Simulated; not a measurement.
# Ni4Y4Sb4, PBE: a self-consistent calculation at fixed positions

Program: an electronic-structure code (development build), plane waves with its own PAW datasets. The cell is disordered. It was generated, and needn't be a real material.

## Input

Lengths are in Å, energies in eV and positions fractional. Keys for the starting density, mixing and convergence are left out.

```yaml
crystal:
  lattice:
    - [6.216025, 0.340788, 2.239546]
    - [0.649363, 5.734501, 1.154179]
    - [-0.132766, 0.750135, 7.807242]
  atoms:
    - { symbol: Ni, position: [0.079698, 0.446027, 0.507244] }
    - { symbol: Ni, position: [0.548139, 0.810435, 0.129963] }
    - { symbol: Ni, position: [0.461539, 0.488047, 0.406479] }
    - { symbol: Ni, position: [0.529593, 0.097451, 0.315744] }
    - { symbol: "Y", position: [0.796434, 0.602838, 0.827016] }
    - { symbol: "Y", position: [0.925009, 0.024239, 0.959575] }
    - { symbol: "Y", position: [0.296411, 0.491131, 0.100062] }
    - { symbol: "Y", position: [0.404815, 0.195214, 0.776426] }
    - { symbol: Sb, position: [0.164058, 0.000865, 0.218161] }
    - { symbol: Sb, position: [0.460834, 0.767601, 0.622079] }
    - { symbol: Sb, position: [0.864192, 0.352569, 0.323275] }
    - { symbol: Sb, position: [0.033492, 0.001981, 0.570613] }
kpoints:
  mp_grid: { grid: [3, 3, 3], shift: [0.0, 0.0, 0.0] }
magnetization:
  spin_polarized: false
scf:
  occupations: { method: fermi_dirac }
  lower_state_search: "off"
hamiltonian:
  pseudopotentials: { kind: paw }
  xc: pbe
basis:
  ecutwfc: 420
```

## Result

- Free energy: -64690.4903 eV per cell, -5390.8742 eV per atom (its zero depends on the PAW datasets)
- Energy extrapolated to zero smearing: -64690.3020 eV per cell
- Valence electrons: 176
- k-points at the start of the run: 14
- Spin: not polarised

Electrons near each atom are the smooth valence density's integral over a sphere (radii in Å: Ni 1.38, Y 1.40, Sb 1.40). The spheres may overlap, only waves up to 11 Å⁻¹ are summed, and the values aren't ionic charges.

| Atom | Electrons |
|---|---|
| Ni 1 | 17.53 |
| Ni 2 | 17.64 |
| Ni 3 | 17.68 |
| Ni 4 | 17.44 |
| Y 5 | 8.94 |
| Y 6 | 8.98 |
| Y 7 | 8.95 |
| Y 8 | 8.84 |
| Sb 9 | 13.43 |
| Sb 10 | 13.22 |
| Sb 11 | 13.33 |
| Sb 12 | 13.36 |

Long-wave Fourier components of the smooth valence density, as the integral over the cell of the density times exp(-iG·r), in electrons:

| h k l | d, Å | Re | Im |
|---|---|---|---|
| 0 0 1 | 7.212 | -28.9 | -32.5 |
| 1 0 0 | 6.193 | -18.3 | -12.1 |
| 0 1 0 | 5.583 | 2.52 | -3.27 |
| 1 0 1 | 5.530 | -7.30 | 29.2 |
| 0 1 1 | 5.016 | 8.13 | 11.9 |
| 1 1 1 | 4.708 | -9.53 | -3.43 |
| 1 1 0 | 4.470 | -3.87 | -18.9 |
| 1 0 -1 | 4.156 | -3.11 | -6.39 |
| 0 1 -1 | 3.988 | 29.9 | 18.9 |
| 1 -1 0 | 3.885 | 3.44 | 19.7 |
| 0 0 2 | 3.606 | -1.42 | -1.34 |
| 1 0 2 | 3.586 | 3.55 | -9.22 |
| 1 1 2 | 3.566 | -11.8 | 14.3 |
| 1 -1 1 | 3.441 | 14.8 | 10.5 |

This state isn't known to be the ground state. Spin polarisation was switched off, and a magnetic state may lie much lower.
